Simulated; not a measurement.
# K2Zn2Sb2, PBE: a self-consistent calculation at fixed positions

Program: an electronic-structure code (development build), plane waves with its own PAW datasets. The cell matches entry 7221375 of the Crystallography Open Database, at 1.026 times its volume per atom.

## Input

Lengths are in Å, energies in eV and positions fractional. Keys for the starting density, mixing and convergence are left out.

```yaml
crystal:
  lattice:
    - [4.579336, 0.0, 0.0]
    - [-2.289668, 3.965826, 0.0]
    - [0.0, 0.0, 10.590975]
  atoms:
    - { symbol: K, position: [0.0, 0.0, 0.0] }
    - { symbol: K, position: [0.0, 0.0, 0.5] }
    - { symbol: Zn, position: [0.3333, 0.6667, 0.75] }
    - { symbol: Zn, position: [0.6666, 0.3333, 0.25] }
    - { symbol: Sb, position: [0.3333, 0.6667, 0.25] }
    - { symbol: Sb, position: [0.6666, 0.3333, 0.75] }
kpoints:
  mp_grid: { grid: [5, 5, 2], shift: [0.0, 0.0, 0.5] }
magnetization:
  spin_polarized: false
scf:
  occupations: { method: fermi_dirac }
  lower_state_search: "off"
hamiltonian:
  pseudopotentials: { kind: paw }
  xc: pbe
basis:
  ecutwfc: 420
```

## Result

- Free energy: -22684.9949 eV per cell, -3780.8325 eV per atom (its zero depends on the PAW datasets)
- Energy extrapolated to zero smearing: -22684.9904 eV per cell
- Valence electrons: 72
- k-points at the start of the run: 9
- Spin: not polarised

Electrons near each atom are the smooth valence density's integral over a sphere (radii in Å: K 1.40, Zn 1.40, Sb 1.40). The spheres may overlap, only waves up to 11 Å⁻¹ are summed, and the values aren't ionic charges.

| Atom | Electrons |
|---|---|
| K 1 | 7.88 |
| K 2 | 7.88 |
| Zn 3 | 11.19 |
| Zn 4 | 11.19 |
| Sb 5 | 13.21 |
| Sb 6 | 13.21 |

Long-wave Fourier components of the smooth valence density, as its integral over the cell times exp(-iG·r), in electrons:

| h k l | d, Å | Re | Im |
|---|---|---|---|
| 0 0 2 | 5.295 | -31.6 | 0.00 |
| 0 1 0 | 3.966 | -8.10 | 0.00 |
| 1 0 0 | 3.966 | -8.11 | -0.01 |
| 1 -1 0 | 3.966 | -8.11 | -0.01 |
| 0 1 1 | 3.714 | 1.99 | 0.00 |
| 0 1 -1 | 3.714 | -1.99 | 0.00 |
| 1 0 1 | 3.714 | -1.99 | 0.00 |
| 1 0 -1 | 3.714 | 1.99 | 0.00 |
| 1 -1 1 | 3.714 | 1.99 | 0.00 |
| 1 -1 -1 | 3.714 | -1.99 | 0.00 |
| 0 1 2 | 3.174 | 28.6 | 0.00 |
| 0 1 -2 | 3.174 | 28.6 | 0.00 |
| 1 0 2 | 3.174 | 28.6 | 0.01 |
| 1 0 -2 | 3.174 | 28.6 | 0.01 |

This state isn't known to be the ground state.
